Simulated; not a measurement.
# Rh6Cd2, PBE: a self-consistent calculation at fixed positions

Program: an electronic-structure code (development build), plane waves with its own PAW datasets. The cell is a known structure type with other elements put in, then strained and with its atoms displaced. It was generated, and needn't be a real material.

## Input

Lengths are in Å, energies in eV and positions fractional. Keys for the starting density, mixing and convergence are left out.

```yaml
crystal:
  lattice:
    - [-0.00117, 0.002892, 6.069177]
    - [4.894457, -3.463775, 3.031997]
    - [4.893588, 3.460896, -3.033882]
  atoms:
    - { symbol: Rh, position: [0.490878, 0.988844, 0.494421] }
    - { symbol: Rh, position: [0.013255, 0.991147, 0.516533] }
    - { symbol: Rh, position: [0.505339, 0.492848, 0.99823] }
    - { symbol: Rh, position: [0.994431, 0.520964, 0.997127] }
    - { symbol: Cd, position: [0.516262, 0.975538, 0.01835] }
    - { symbol: Rh, position: [0.493028, 0.510818, 0.506238] }
    - { symbol: Rh, position: [0.998473, 0.481496, 0.503826] }
    - { symbol: Cd, position: [0.998067, 0.979434, 0.983131] }
kpoints:
  mp_grid: { grid: [4, 3, 3], shift: [0.5, 0.0, 0.0] }
magnetization:
  spin_polarized: false
scf:
  occupations: { method: fermi_dirac }
  lower_state_search: "off"
hamiltonian:
  pseudopotentials: { kind: paw }
  xc: pbe
basis:
  ecutwfc: 420
```

## Result

- Free energy: -54914.8299 eV per cell, -6864.3537 eV per atom (its zero depends on the PAW datasets)
- Energy extrapolated to zero smearing: -54914.4511 eV per cell
- Valence electrons: 142
- k-points at the start of the run: 18
- Spin: not polarised

Electrons near each atom are the smooth valence density's integral over a sphere (radii in Å: Rh 1.40, Cd 1.40). The spheres may overlap, only waves up to 11 Å⁻¹ are summed, and the values aren't ionic charges.

| Atom | Electrons |
|---|---|
| Rh 1 | 15.64 |
| Rh 2 | 15.64 |
| Rh 3 | 15.64 |
| Rh 4 | 15.65 |
| Cd 5 | 18.50 |
| Rh 6 | 15.61 |
| Rh 7 | 15.61 |
| Cd 8 | 18.51 |

Long-wave Fourier components of the smooth valence density, as its integral over the cell times exp(-iG·r), in electrons:

| h k l | d, Å | Re | Im |
|---|---|---|---|
| 0 1 0 | 5.656 | 5.47 | 7.40 |
| 0 0 1 | 5.653 | 5.49 | 2.22 |
| 1 0 -1 | 5.159 | -0.10 | -0.22 |
| 1 1 0 | 5.157 | 0.14 | -1.29 |
| 0 1 1 | 4.894 | 5.12 | 4.41 |
| 1 0 0 | 4.567 | 0.07 | 0.43 |
| 1 1 -1 | 4.563 | 0.14 | 1.49 |
| 0 1 -1 | 3.464 | 5.14 | 4.63 |
| 1 -1 -1 | 3.340 | -0.04 | -6.78 |
| 1 1 1 | 3.338 | -0.46 | 10.9 |
| 1 2 0 | 3.337 | -0.58 | -0.49 |
| 1 0 -2 | 3.337 | -0.17 | -3.21 |
| 2 1 -1 | 3.035 | 5.51 | 3.55 |
| 0 2 1 | 2.952 | 4.56 | 3.52 |

This state isn't known to be the ground state.
